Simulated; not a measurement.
# Ca2Na2C3H9, a composed functional: a self-consistent calculation at fixed positions

Program: an electronic-structure code (development build), plane waves with its own PAW datasets. The cell is a known structure type with other elements put in, then strained and with its atoms displaced. It was generated, and needn't be a real material.

## Input

Lengths are in Å, energies in eV and positions fractional. Keys for the starting density, mixing and convergence are left out.

```yaml
crystal:
  lattice:
    - [-4.584832, 0.077312, 0.037046]
    - [0.05959, -5.225025, 3.409942]
    - [-0.112818, 5.284332, 3.501989]
  atoms:
    - { symbol: Ca, position: [0.508077, 0.797836, 0.21008] }
    - { symbol: Ca, position: [0.487747, 0.189495, 0.770158] }
    - { symbol: Na, position: [0.993152, 0.939158, 0.942488] }
    - { symbol: Na, position: [0.50102, 0.607662, 0.603708] }
    - { symbol: C, position: [0.98892, 0.878732, 0.464756] }
    - { symbol: C, position: [0.995956, 0.463474, 0.876652] }
    - { symbol: H, position: [0.014862, 0.891792, 0.280369] }
    - { symbol: H, position: [0.000603, 0.261304, 0.868664] }
    - { symbol: H, position: [0.762017, 0.884912, 0.588602] }
    - { symbol: H, position: [0.21428, 0.580071, 0.87532] }
    - { symbol: H, position: [0.233061, 0.87142, 0.554472] }
    - { symbol: H, position: [0.764385, 0.554308, 0.875071] }
    - { symbol: C, position: [0.524675, 0.235696, 0.235502] }
    - { symbol: H, position: [0.510415, 0.042462, 0.05632] }
    - { symbol: H, position: [0.488009, 0.209195, 0.421585] }
    - { symbol: H, position: [0.479167, 0.423428, 0.234341] }
kpoints:
  mp_grid: { grid: [4, 3, 3], shift: [0.0, 0.0, 0.5] }
magnetization:
  spin_polarized: false
scf:
  occupations: { method: fermi_dirac }
  lower_state_search: "off"
hamiltonian:
  pseudopotentials: { kind: paw }
  xc: { exchange: r2scan, correlation: pbe }
basis:
  ecutwfc: 500
```

## Result

- Free energy: -7513.6194 eV per cell, -469.6012 eV per atom (its zero depends on the PAW datasets)
- Energy extrapolated to zero smearing: -7513.5780 eV per cell
- Valence electrons: 59
- k-points at the start of the run: 19
- Spin: not polarised

Electrons near each atom are the smooth valence density's integral over a sphere (radii in Å: Ca 1.40, Na 1.40, C 1.06, H 0.66). The spheres may overlap, only waves up to 11 Å⁻¹ are summed, and the values aren't ionic charges.

| Atom | Electrons |
|---|---|
| Ca 1 | 8.53 |
| Ca 2 | 8.52 |
| Na 3 | 8.36 |
| Na 4 | 8.43 |
| C 5 | 3.90 |
| C 6 | 3.94 |
| H 7 | 0.77 |
| H 8 | 0.74 |
| H 9 | 0.72 |
| H 10 | 0.74 |
| H 11 | 0.73 |
| H 12 | 0.76 |
| C 13 | 3.90 |
| H 14 | 0.71 |
| H 15 | 0.74 |
| H 16 | 0.77 |

Long-wave Fourier components of the smooth valence density, as its integral over the cell times exp(-iG·r), in electrons:

| h k l | d, Å | Re | Im |
|---|---|---|---|
| 0 0 1 | 5.819 | 3.74 | 6.26 |
| 0 1 0 | 5.729 | 6.62 | 6.48 |
| 0 1 -1 | 5.252 | -1.17 | 0.39 |
| 1 0 0 | 4.582 | -11.6 | 0.88 |
| 1 0 1 | 3.656 | 9.82 | 3.60 |
| 1 -1 0 | 3.588 | 7.13 | -2.61 |
| 1 1 0 | 3.569 | 6.18 | 3.15 |
| 1 0 -1 | 3.547 | 8.10 | -2.83 |
| 1 -1 1 | 3.511 | 1.04 | 0.70 |
| 0 1 1 | 3.455 | 11.1 | -6.95 |
| 1 1 -1 | 3.398 | 0.57 | 0.84 |
| 0 1 -2 | 3.145 | -4.25 | 2.24 |
| 0 2 -1 | 3.102 | -5.34 | -0.47 |
| 0 0 2 | 2.909 | -3.29 | 0.70 |

This state isn't known to be the ground state.
